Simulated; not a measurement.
# Mn2O6C2, a composed functional: a self-consistent calculation at fixed positions

Program: an electronic-structure code (development build), plane waves with its own PAW datasets. The cell is a crystal's, with a point defect. It was generated, and needn't be a real material.

## Input

Lengths are in Å, energies in eV and positions fractional. Keys for the starting density, mixing and convergence are left out.

```yaml
crystal:
  lattice:
    - [4.761733, -0.04318, 0.083876]
    - [-2.418261, 4.128905, -0.074965]
    - [0.116556, -2.779867, 5.20952]
  atoms:
    - { symbol: Mn, position: [0.025185, 0.997098, 0.996038] }
    - { symbol: Mn, position: [0.484596, 0.993576, 0.501991] }
    - { symbol: O, position: [0.242528, 0.512089, 0.749321] }
    - { symbol: C, position: [0.746872, 0.512261, 0.262368] }
    - { symbol: O, position: [0.539374, 0.489679, 0.735537] }
    - { symbol: O, position: [0.275063, 0.783255, 0.76659] }
    - { symbol: O, position: [0.987239, 0.228661, 0.74538] }
    - { symbol: O, position: [0.479722, 0.495783, 0.247829] }
    - { symbol: C, position: [0.755759, 0.235042, 0.252151] }
    - { symbol: O, position: [0.018667, 0.757821, 0.245546] }
kpoints:
  mp_grid: { grid: [5, 5, 4], shift: [0.5, 0.0, 0.5] }
magnetization:
  spin_polarized: false
scf:
  occupations: { method: fermi_dirac, width: 0.0297 }
  lower_state_search: "off"
hamiltonian:
  pseudopotentials: { kind: paw }
  xc: { exchange: { b88: 0.31, pbe: 0.69 }, correlation: pbesol }
basis:
  ecutwfc: 420
```

## Result

- Free energy: -11709.2663 eV per cell, -1170.9266 eV per atom (its zero depends on the PAW datasets)
- Energy extrapolated to zero smearing: -11709.2492 eV per cell
- Valence electrons: 74
- k-points at the start of the run: 50
- Spin: not polarised

Electrons near each atom are the smooth valence density's integral over a sphere (radii in Å: Mn 1.40, O 0.95, C 1.06). The spheres may overlap, only waves up to 11 Å⁻¹ are summed, and the values aren't ionic charges.

| Atom | Electrons |
|---|---|
| Mn 1 | 14.30 |
| Mn 2 | 14.34 |
| O 3 | 6.71 |
| C 4 | 6.05 |
| O 5 | 5.64 |
| O 6 | 6.25 |
| O 7 | 5.97 |
| O 8 | 6.01 |
| C 9 | 4.05 |
| O 10 | 5.96 |

Long-wave Fourier components of the smooth valence density, as the integral over the cell of the density times exp(-iG·r), in electrons:

| h k l | d, Å | Re | Im |
|---|---|---|---|
| 0 0 1 | 5.185 | -0.17 | 4.23 |
| 0 1 -1 | 3.986 | -1.45 | 0.98 |
| 1 0 0 | 3.974 | -0.49 | -6.41 |
| 1 -1 0 | 3.972 | 1.29 | -1.69 |
| 1 -1 1 | 3.721 | 7.97 | -3.55 |
| 0 1 0 | 3.608 | 8.36 | 2.61 |
| 1 0 -1 | 3.584 | 11.1 | -1.17 |
| 1 0 1 | 2.849 | 30.0 | -1.62 |
| 0 1 -2 | 2.846 | 33.1 | -2.43 |
| 1 -1 -1 | 2.784 | 30.4 | 1.10 |
| 0 0 2 | 2.592 | -7.88 | 0.06 |
| 1 -1 2 | 2.536 | -1.35 | -4.08 |
| 0 1 1 | 2.461 | 2.45 | 0.03 |
| 1 0 -2 | 2.449 | -0.42 | 0.25 |

This state isn't known to be the ground state. Spin polarisation was switched off, and a magnetic state may lie much lower.
